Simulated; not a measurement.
# Se4Al2Y, r2SCAN50: a self-consistent calculation at fixed positions

Program: an electronic-structure code (development build), plane waves with its own PAW datasets. The cell is a known structure type with other elements put in, at an estimated volume. It was generated, and needn't be a real material.

## Input

Lengths are in Å, energies in eV and positions fractional. Keys for the starting density, mixing and convergence are left out.

```yaml
crystal:
  lattice:
    - [0.0, 5.755213, 0.0]
    - [5.755213, 0.0, 0.0]
    - [2.877606, 2.877606, -5.347631]
  atoms:
    - { symbol: Se, position: [0.405, 0.405, 0.73] }
    - { symbol: Se, position: [0.595, 0.135, 0.27] }
    - { symbol: Se, position: [0.865, 0.865, 0.73] }
    - { symbol: Se, position: [0.135, 0.595, 0.27] }
    - { symbol: Al, position: [0.75, 0.25, 0.5] }
    - { symbol: Al, position: [0.5, 0.5, 0.0] }
    - { symbol: "Y", position: [0.0, 0.0, 0.0] }
kpoints:
  mp_grid: { grid: [2, 2, 2], shift: [0, 0, 0] }
magnetization:
  spin_polarized: false
scf:
  occupations: { method: gaussian, width: 0.0116 }
hamiltonian:
  pseudopotentials: { kind: paw }
  xc: r2scan50
basis:
  ecutwfc: 500
```

## Result

The hybrid ran on the mesh above. Its free energy and density were then corrected to a 4×4×4 mesh, by adding the change that an r2SCAN run showed between the two meshes.

- Free energy: -26853.9038 eV per cell, -3836.2720 eV per atom (its zero depends on the PAW datasets)
- Valence electrons: 81
- k-points at the start of the run: 4
- Spin: not polarised

Electrons near each atom are the smooth valence density's integral over a sphere (radii in Å: Se 1.40, Al 1.40, Y 1.40). The spheres may overlap, only waves up to 11 Å⁻¹ are summed, and the values aren't ionic charges.

| Atom | Electrons |
|---|---|
| Se 1 | 15.30 |
| Se 2 | 15.30 |
| Se 3 | 15.30 |
| Se 4 | 15.30 |
| Al 5 | 2.24 |
| Al 6 | 2.33 |
| Y 7 | 8.98 |

Long-wave Fourier components of the smooth valence density, as its integral over the cell times exp(-iG·r), in electrons:

| h k l | d, Å | Re | Im |
|---|---|---|---|
| 0 0 1 | 5.348 | 1.16 | 0.00 |
| 0 1 0 | 5.068 | 1.81 | -1.52 |
| 0 1 1 | 5.068 | 1.81 | 1.52 |
| 1 0 0 | 5.068 | 1.81 | 1.52 |
| 1 0 1 | 5.068 | 1.81 | -1.52 |
| 1 -1 0 | 4.070 | 7.64 | 0.00 |
| 1 1 1 | 4.070 | 7.64 | 0.00 |
| 1 1 2 | 3.239 | 6.73 | -44.9 |
| 1 -1 1 | 3.239 | 6.73 | 44.9 |
| 1 -1 -1 | 3.239 | 6.73 | -44.9 |
| 1 1 0 | 3.239 | 6.73 | 44.9 |
| 0 1 2 | 3.031 | 9.44 | -0.31 |
| 0 1 -1 | 3.031 | 9.44 | 0.31 |
| 1 0 2 | 3.031 | 9.44 | 0.31 |

This state isn't known to be the ground state.
